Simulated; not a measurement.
# Sb2Pt2, r2SCAN: a self-consistent calculation at fixed positions

Program: an electronic-structure code (development build), plane waves with its own PAW datasets. The cell is a known structure type with other elements put in, then strained and with its atoms displaced. It was generated, and needn't be a real material.

## Input

Lengths are in Å, energies in eV and positions fractional. Keys for the starting density, mixing and convergence are left out.

```yaml
crystal:
  lattice:
    - [4.465717, 0.080389, -0.061468]
    - [2.134895, -5.363288, -0.006432]
    - [0.056936, 0.018472, -4.211869]
  atoms:
    - { symbol: Sb, position: [0.39963, 0.173975, 0.746219] }
    - { symbol: Sb, position: [0.583374, 0.839194, 0.278792] }
    - { symbol: Pt, position: [0.12578, 0.728733, 0.758731] }
    - { symbol: Pt, position: [0.87381, 0.271446, 0.251374] }
kpoints:
  mp_grid: { grid: [4, 4, 4], shift: [0.5, 0.5, 0.0] }
magnetization:
  spin_polarized: false
scf:
  occupations: { method: fermi_dirac }
  lower_state_search: "off"
hamiltonian:
  pseudopotentials: { kind: paw }
  xc: r2scan
basis:
  ecutwfc: 500
```

## Result

- Free energy: -38069.3042 eV per cell, -9517.3260 eV per atom (its zero depends on the PAW datasets)
- Energy extrapolated to zero smearing: -38069.2678 eV per cell
- Valence electrons: 66
- k-points at the start of the run: 32
- Spin: not polarised

Electrons near each atom are the smooth valence density's integral over a sphere (radii in Å: Sb 1.40, Pt 1.40). The spheres may overlap, only waves up to 11 Å⁻¹ are summed, and the values aren't ionic charges.

| Atom | Electrons |
|---|---|
| Sb 1 | 12.99 |
| Sb 2 | 12.98 |
| Pt 3 | 16.72 |
| Pt 4 | 16.72 |

Long-wave Fourier components of the smooth valence density, as its integral over the cell times exp(-iG·r), in electrons:

| h k l | d, Å | Re | Im |
|---|---|---|---|
| 0 1 0 | 5.401 | 8.07 | -0.50 |
| 0 0 1 | 4.211 | -1.63 | 0.16 |
| 1 0 0 | 4.178 | 0.97 | -0.96 |
| 1 1 0 | 4.073 | -2.67 | -0.22 |
| 0 1 -1 | 3.334 | 6.09 | 0.08 |
| 0 1 1 | 3.308 | -8.21 | -1.11 |
| 1 0 1 | 3.009 | 26.9 | -0.77 |
| 1 1 1 | 2.960 | -23.0 | 0.93 |
| 1 0 -1 | 2.924 | -22.6 | -1.50 |
| 1 1 -1 | 2.896 | 26.2 | 1.38 |
| 1 -1 0 | 2.853 | -15.6 | 0.08 |
| 1 2 0 | 2.754 | -18.1 | 0.02 |
| 0 2 0 | 2.700 | -26.9 | 0.67 |
| 1 -1 1 | 2.388 | 24.0 | -0.07 |

This state isn't known to be the ground state.
